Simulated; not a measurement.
# W3SO4F, r2SCAN: a self-consistent calculation at fixed positions

Program: an electronic-structure code (development build), plane waves with its own PAW datasets. The cell is a known structure type with other elements put in, then strained and with its atoms displaced. It was generated, and needn't be a real material.

## Input

Lengths are in Å, energies in eV and positions fractional. Keys for the starting density, mixing and convergence are left out.

```yaml
crystal:
  lattice:
    - [4.667667, -0.02692, -0.007454]
    - [-0.173525, 4.786862, 0.046379]
    - [-0.153193, -0.108246, 4.720764]
  atoms:
    - { symbol: W, position: [0.524333, 0.499182, 0.007485] }
    - { symbol: W, position: [0.996148, 0.486213, 0.498976] }
    - { symbol: W, position: [0.519564, 0.989601, 0.511727] }
    - { symbol: S, position: [0.491271, 0.491223, 0.508608] }
    - { symbol: O, position: [0.305376, 0.303446, 0.324516] }
    - { symbol: O, position: [0.659368, 0.684592, 0.334602] }
    - { symbol: O, position: [0.342118, 0.669293, 0.651817] }
    - { symbol: O, position: [0.654622, 0.323599, 0.676225] }
    - { symbol: F, position: [0.996785, 0.000728, 0.013923] }
kpoints:
  mp_grid: { grid: [4, 4, 4], shift: [0.0, 0.0, 0.0] }
magnetization:
  spin_polarized: false
scf:
  occupations: { method: tetrahedron }
  lower_state_search: "off"
hamiltonian:
  pseudopotentials: { kind: paw }
  xc: r2scan
basis:
  ecutwfc: 500
```

## Result

- Free energy: -35145.6194 eV per cell, -3905.0688 eV per atom (its zero depends on the PAW datasets)
- Valence electrons: 79
- k-points at the start of the run: 36
- Spin: not polarised

Electrons near each atom are the smooth valence density's integral over a sphere (radii in Å: W 1.40, S 1.32, O 0.95, F 0.96). The spheres may overlap, only waves up to 11 Å⁻¹ are summed, and the values aren't ionic charges.

| Atom | Electrons |
|---|---|
| W 1 | 13.38 |
| W 2 | 13.42 |
| W 3 | 13.76 |
| S 4 | 12.94 |
| O 5 | 6.23 |
| O 6 | 6.43 |
| O 7 | 6.60 |
| O 8 | 6.55 |
| F 9 | 6.65 |

Long-wave Fourier components of the smooth valence density, as its integral over the cell times exp(-iG·r), in electrons:

| h k l | d, Å | Re | Im |
|---|---|---|---|
| 0 1 0 | 4.786 | -16.6 | -0.81 |
| 0 0 1 | 4.721 | -18.1 | -0.41 |
| 1 0 0 | 4.661 | -17.8 | 2.53 |
| 1 -1 0 | 3.412 | 5.24 | 1.62 |
| 0 1 -1 | 3.384 | 4.26 | -0.05 |
| 1 0 -1 | 3.376 | 5.72 | 2.58 |
| 0 1 1 | 3.338 | 4.31 | -0.71 |
| 1 1 0 | 3.270 | 3.46 | -1.87 |
| 1 0 1 | 3.261 | 4.29 | -0.94 |
| 1 -1 -1 | 2.786 | 20.7 | 8.02 |
| 1 -1 1 | 2.745 | 21.6 | -14.7 |
| 1 1 -1 | 2.731 | 22.2 | -10.7 |
| 1 1 1 | 2.647 | 19.6 | 9.91 |
| 0 2 0 | 2.393 | 13.2 | 1.35 |

This state isn't known to be the ground state.
